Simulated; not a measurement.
# Ti2As2Te2, a composed functional: a self-consistent calculation at fixed positions

Program: an electronic-structure code (development build), plane waves with its own PAW datasets. The cell is strained, with displaced atoms. It was generated, and needn't be a real material.

## Input

Lengths are in Å, energies in eV and positions fractional. Keys for the starting density, mixing and convergence are left out.

```yaml
crystal:
  lattice:
    - [-0.184599, 5.067062, 0.208409]
    - [3.613514, -0.125654, 0.034956]
    - [1.651874, 2.216718, -6.356713]
  atoms:
    - { symbol: Ti, position: [0.148916, 0.581676, 0.744233] }
    - { symbol: Ti, position: [0.887815, 0.437054, 0.247807] }
    - { symbol: As, position: [0.273551, 0.009796, 0.986472] }
    - { symbol: As, position: [0.758598, 0.023503, 0.989111] }
    - { symbol: Te, position: [0.287153, 0.269631, 0.411053] }
    - { symbol: Te, position: [0.716198, 0.734213, 0.534452] }
kpoints:
  mp_grid: { grid: [2, 3, 2], shift: [0, 0, 0] }
magnetization:
  spin_polarized: false
scf:
  occupations: { method: fermi_dirac }
hamiltonian:
  pseudopotentials: { kind: paw }
  xc:
    exchange: pbe
    correlation: pbe
    exx: { coeff: 0.176, omega: 0.106 }
basis:
  ecutwfc: 420
```

## Result

The hybrid ran on the mesh above. Its free energy and density were then corrected to a 4×5×3 mesh, by adding the change that a PBE run showed between the two meshes.

- Free energy: -28681.3367 eV per cell, -4780.2228 eV per atom (its zero depends on the PAW datasets)
- Valence electrons: 86
- k-points at the start of the run: 8
- Spin: not polarised

Electrons near each atom are the smooth valence density's integral over a sphere (radii in Å: Ti 1.40, As 1.40, Te 1.40). The spheres may overlap, only waves up to 11 Å⁻¹ are summed, and the values aren't ionic charges.

| Atom | Electrons |
|---|---|
| Ti 1 | 10.90 |
| Ti 2 | 11.12 |
| As 3 | 14.22 |
| As 4 | 14.19 |
| Te 5 | 14.30 |
| Te 6 | 14.37 |

Long-wave Fourier components of the smooth valence density, as its integral over the cell times exp(-iG·r), in electrons:

| h k l | d, Å | Re | Im |
|---|---|---|---|
| 0 0 1 | 6.461 | 1.30 | -2.34 |
| 1 0 0 | 4.835 | 6.25 | -1.30 |
| 1 0 1 | 4.575 | 8.57 | -1.87 |
| 0 1 0 | 3.495 | 4.89 | -1.42 |
| 0 1 1 | 3.452 | 9.31 | -1.25 |
| 1 0 -1 | 3.416 | -1.14 | -0.29 |
| 0 0 2 | 3.231 | 18.9 | 7.26 |
| 1 0 2 | 3.152 | -1.37 | 3.99 |
| 1 -1 0 | 3.039 | 3.40 | 0.81 |
| 1 1 1 | 2.838 | 4.79 | 4.61 |
| 0 1 -1 | 2.798 | 33.1 | -5.52 |
| 1 -1 -1 | 2.782 | -11.9 | 2.30 |
| 0 1 2 | 2.733 | 41.0 | 4.23 |
| 1 -1 1 | 2.720 | -22.4 | -2.77 |

This state isn't known to be the ground state.
